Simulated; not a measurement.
# Ir6Ga2B8, a composed functional: a self-consistent calculation at fixed positions

Program: an electronic-structure code (development build), plane waves with its own PAW datasets. The cell is a known structure type with other elements put in, at an estimated volume. It was generated, and needn't be a real material.

## Input

Lengths are in Å, energies in eV and positions fractional. Keys for the starting density, mixing and convergence are left out.

```yaml
crystal:
  lattice:
    - [7.598086, 0.0, 0.0]
    - [-3.799043, 6.580136, 0.0]
    - [0.0, 0.0, 3.510139]
  atoms:
    - { symbol: Ir, position: [0.0734, 0.3285, 0.25] }
    - { symbol: Ir, position: [0.7449, 0.0734, 0.75] }
    - { symbol: Ir, position: [0.6715, 0.7449, 0.25] }
    - { symbol: Ir, position: [0.9266, 0.6715, 0.75] }
    - { symbol: Ir, position: [0.2551, 0.9266, 0.25] }
    - { symbol: Ir, position: [0.3285, 0.2551, 0.75] }
    - { symbol: Ga, position: [0.3333, 0.6667, 0.75] }
    - { symbol: Ga, position: [0.6666, 0.3333, 0.25] }
    - { symbol: B, position: [0.0, 0.0, 0.0] }
    - { symbol: B, position: [0.0, 0.0, 0.5] }
    - { symbol: B, position: [0.395, 0.439, 0.25] }
    - { symbol: B, position: [0.956, 0.395, 0.75] }
    - { symbol: B, position: [0.561, 0.956, 0.25] }
    - { symbol: B, position: [0.605, 0.561, 0.75] }
    - { symbol: B, position: [0.044, 0.605, 0.25] }
    - { symbol: B, position: [0.439, 0.044, 0.75] }
kpoints:
  mp_grid: { grid: [3, 3, 5], shift: [0.0, 0.0, 0.0] }
magnetization:
  spin_polarized: false
scf:
  occupations: { method: fermi_dirac }
  lower_state_search: "off"
hamiltonian:
  pseudopotentials: { kind: paw }
  xc:
    exchange: { pbe: { weight: 1.0, kappa: 1.05, mu: 0.1913 } }
    correlation: { pbe: { weight: 1.0, beta: 0.0675 } }
basis:
  ecutwfc: 420
```

## Result

- Free energy: -80162.7510 eV per cell, -5010.1719 eV per atom (its zero depends on the PAW datasets)
- Energy extrapolated to zero smearing: -80162.6862 eV per cell
- Valence electrons: 152
- k-points at the start of the run: 15
- Spin: not polarised

Electrons near each atom are the smooth valence density's integral over a sphere (radii in Å: Ir 1.40, Ga 1.40, B 1.15). The spheres may overlap, only waves up to 11 Å⁻¹ are summed, and the values aren't ionic charges.

| Atom | Electrons |
|---|---|
| Ir 1 | 16.38 |
| Ir 2 | 16.38 |
| Ir 3 | 16.38 |
| Ir 4 | 16.38 |
| Ir 5 | 16.38 |
| Ir 6 | 16.38 |
| Ga 7 | 11.95 |
| Ga 8 | 11.95 |
| B 9 | 3.10 |
| B 10 | 3.10 |
| B 11 | 3.11 |
| B 12 | 3.11 |
| B 13 | 3.11 |
| B 14 | 3.11 |
| B 15 | 3.11 |
| B 16 | 3.11 |

Long-wave Fourier components of the smooth valence density, as its integral over the cell times exp(-iG·r), in electrons:

| h k l | d, Å | Re | Im |
|---|---|---|---|
| 0 1 0 | 6.580 | 1.13 | 0.00 |
| 1 0 0 | 6.580 | 1.13 | 0.00 |
| 1 -1 0 | 6.580 | 1.13 | 0.00 |
| 1 1 0 | 3.799 | -10.5 | 0.01 |
| 1 -2 0 | 3.799 | -10.5 | 0.01 |
| 2 -1 0 | 3.799 | -10.5 | 0.01 |
| 0 2 0 | 3.290 | -21.1 | 0.00 |
| 2 0 0 | 3.290 | -21.1 | -0.01 |
| 2 -2 0 | 3.290 | -21.1 | -0.01 |
| 0 1 1 | 3.097 | -2.78 | 0.00 |
| 0 1 -1 | 3.097 | 2.78 | 0.00 |
| 1 0 1 | 3.097 | 2.77 | 0.01 |
| 1 0 -1 | 3.097 | -2.77 | -0.01 |
| 1 -1 1 | 3.097 | -2.77 | -0.01 |

This state isn't known to be the ground state.
